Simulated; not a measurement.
# In4Na4, PBE: a self-consistent calculation at fixed positions

Program: an electronic-structure code (development build), plane waves with its own PAW datasets. The cell is strained, with displaced atoms. It was generated, and needn't be a real material.

## Input

Lengths are in Å, energies in eV and positions fractional. Keys for the starting density, mixing and convergence are left out.

```yaml
crystal:
  lattice:
    - [-3.687051, 0.113371, 3.466284]
    - [3.800409, -0.092966, 3.579642]
    - [-0.206337, 7.236405, 0.020405]
  atoms:
    - { symbol: In, position: [0.021684, 0.000746, 0.003015] }
    - { symbol: In, position: [0.543877, 0.505973, 0.52695] }
    - { symbol: In, position: [0.038208, 0.516579, 0.242407] }
    - { symbol: In, position: [0.474655, 0.036423, 0.733992] }
    - { symbol: Na, position: [0.975718, 0.033422, 0.503133] }
    - { symbol: Na, position: [0.448816, 0.470256, 0.948541] }
    - { symbol: Na, position: [0.014677, 0.530948, 0.728527] }
    - { symbol: Na, position: [0.529563, 0.979592, 0.284308] }
kpoints:
  mp_grid: { grid: [4, 4, 3], shift: [0.0, 0.5, 0.0] }
magnetization:
  spin_polarized: false
scf:
  occupations: { method: gaussian, width: 0.012 }
  lower_state_search: "off"
hamiltonian:
  pseudopotentials: { kind: paw }
  xc: pbe
basis:
  ecutwfc: 420
```

## Result

- Free energy: -28337.2101 eV per cell, -3542.1513 eV per atom (its zero depends on the PAW datasets)
- Energy extrapolated to zero smearing: -28337.2101 eV per cell
- Valence electrons: 88
- k-points at the start of the run: 24
- Spin: not polarised

Electrons near each atom are the smooth valence density's integral over a sphere (radii in Å: In 1.40, Na 1.40). The spheres may overlap, only waves up to 11 Å⁻¹ are summed, and the values aren't ionic charges.

| Atom | Electrons |
|---|---|
| In 1 | 11.44 |
| In 2 | 11.51 |
| In 3 | 11.43 |
| In 4 | 11.53 |
| Na 5 | 8.36 |
| Na 6 | 8.40 |
| Na 7 | 8.38 |
| Na 8 | 8.32 |

Long-wave Fourier components of the smooth valence density, as its integral over the cell times exp(-iG·r), in electrons:

| h k l | d, Å | Re | Im |
|---|---|---|---|
| 0 0 1 | 7.228 | -3.78 | 4.62 |
| 0 1 0 | 5.209 | -0.17 | -1.54 |
| 1 0 0 | 5.048 | 0.55 | -3.27 |
| 0 1 -1 | 4.296 | -0.08 | -0.88 |
| 1 0 1 | 4.224 | 8.09 | -15.6 |
| 0 1 1 | 4.159 | 5.95 | 0.12 |
| 1 0 -1 | 4.057 | 4.83 | 0.57 |
| 1 -1 0 | 3.738 | 0.28 | -0.45 |
| 0 0 2 | 3.614 | -0.82 | -0.74 |
| 1 1 0 | 3.522 | -0.59 | 5.10 |
| 1 -1 1 | 3.399 | 10.1 | 3.01 |
| 1 -1 -1 | 3.247 | -3.89 | -4.35 |
| 1 1 1 | 3.175 | 1.97 | 7.47 |
| 1 1 -1 | 3.157 | 2.07 | 1.68 |

This state isn't known to be the ground state.
